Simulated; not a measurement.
# RhAl4Si2, HSE06: a self-consistent calculation at fixed positions

Program: an electronic-structure code (development build), plane waves with its own PAW datasets. The cell is a crystal's, with a point defect. It was generated, and needn't be a real material.

## Input

Lengths are in Å, energies in eV and positions fractional. Keys for the starting density, mixing and convergence are left out.

```yaml
crystal:
  lattice:
    - [4.102629, -0.045717, 0.00996]
    - [-0.045717, 3.877485, 0.019985]
    - [0.019769, 0.039669, 7.943207]
  atoms:
    - { symbol: Rh, position: [0.964345, 0.975877, 0.004947] }
    - { symbol: Al, position: [0.992261, 0.52701, 0.16847] }
    - { symbol: Al, position: [0.480602, 0.026616, 0.162875] }
    - { symbol: Al, position: [0.985605, 0.502807, 0.821135] }
    - { symbol: Al, position: [0.526768, 0.986888, 0.835154] }
    - { symbol: Si, position: [0.525707, 0.464849, 0.358313] }
    - { symbol: Si, position: [0.510945, 0.503702, 0.637355] }
kpoints:
  mp_grid: { grid: [3, 3, 2], shift: [0, 0, 0] }
magnetization:
  spin_polarized: false
scf:
  occupations: { method: fermi_dirac }
hamiltonian:
  pseudopotentials: { kind: paw }
  xc: hse06
basis:
  ecutwfc: 420
```

## Result

The hybrid ran on the mesh above. Its free energy and density were then corrected to a 5×5×3 mesh, by adding the change that a PBE run showed between the two meshes.

- Free energy: -9829.1319 eV per cell, -1404.1617 eV per atom (its zero depends on the PAW datasets)
- Valence electrons: 37
- k-points at the start of the run: 10
- Spin: not polarised

Electrons near each atom are the smooth valence density's integral over a sphere (radii in Å: Rh 1.40, Al 1.40, Si 1.40). The spheres may overlap, only waves up to 11 Å⁻¹ are summed, and the values aren't ionic charges.

| Atom | Electrons |
|---|---|
| Rh 1 | 17.11 |
| Al 2 | 2.68 |
| Al 3 | 2.57 |
| Al 4 | 2.46 |
| Al 5 | 2.57 |
| Si 6 | 3.55 |
| Si 7 | 3.56 |

Long-wave Fourier components of the smooth valence density, as its integral over the cell times exp(-iG·r), in electrons:

| h k l | d, Å | Re | Im |
|---|---|---|---|
| 0 0 1 | 7.943 | 16.2 | -0.47 |
| 1 0 0 | 4.102 | 8.90 | 3.71 |
| 0 0 2 | 3.971 | 9.85 | -0.95 |
| 0 1 0 | 3.877 | 9.06 | 1.73 |
| 1 0 1 | 3.652 | 14.1 | 2.30 |
| 1 0 -1 | 3.637 | 14.2 | 2.99 |
| 0 1 1 | 3.498 | 13.7 | 1.70 |
| 0 1 -1 | 3.470 | 14.2 | 2.51 |
| 1 0 2 | 2.861 | 10.4 | 1.55 |
| 1 -1 0 | 2.850 | 10.6 | 0.15 |
| 1 0 -2 | 2.846 | 10.5 | 2.80 |
| 0 1 2 | 2.788 | 10.7 | 1.04 |
| 1 1 0 | 2.786 | 9.72 | 3.79 |
| 0 1 -2 | 2.760 | 10.0 | 2.16 |

This state isn't known to be the ground state.
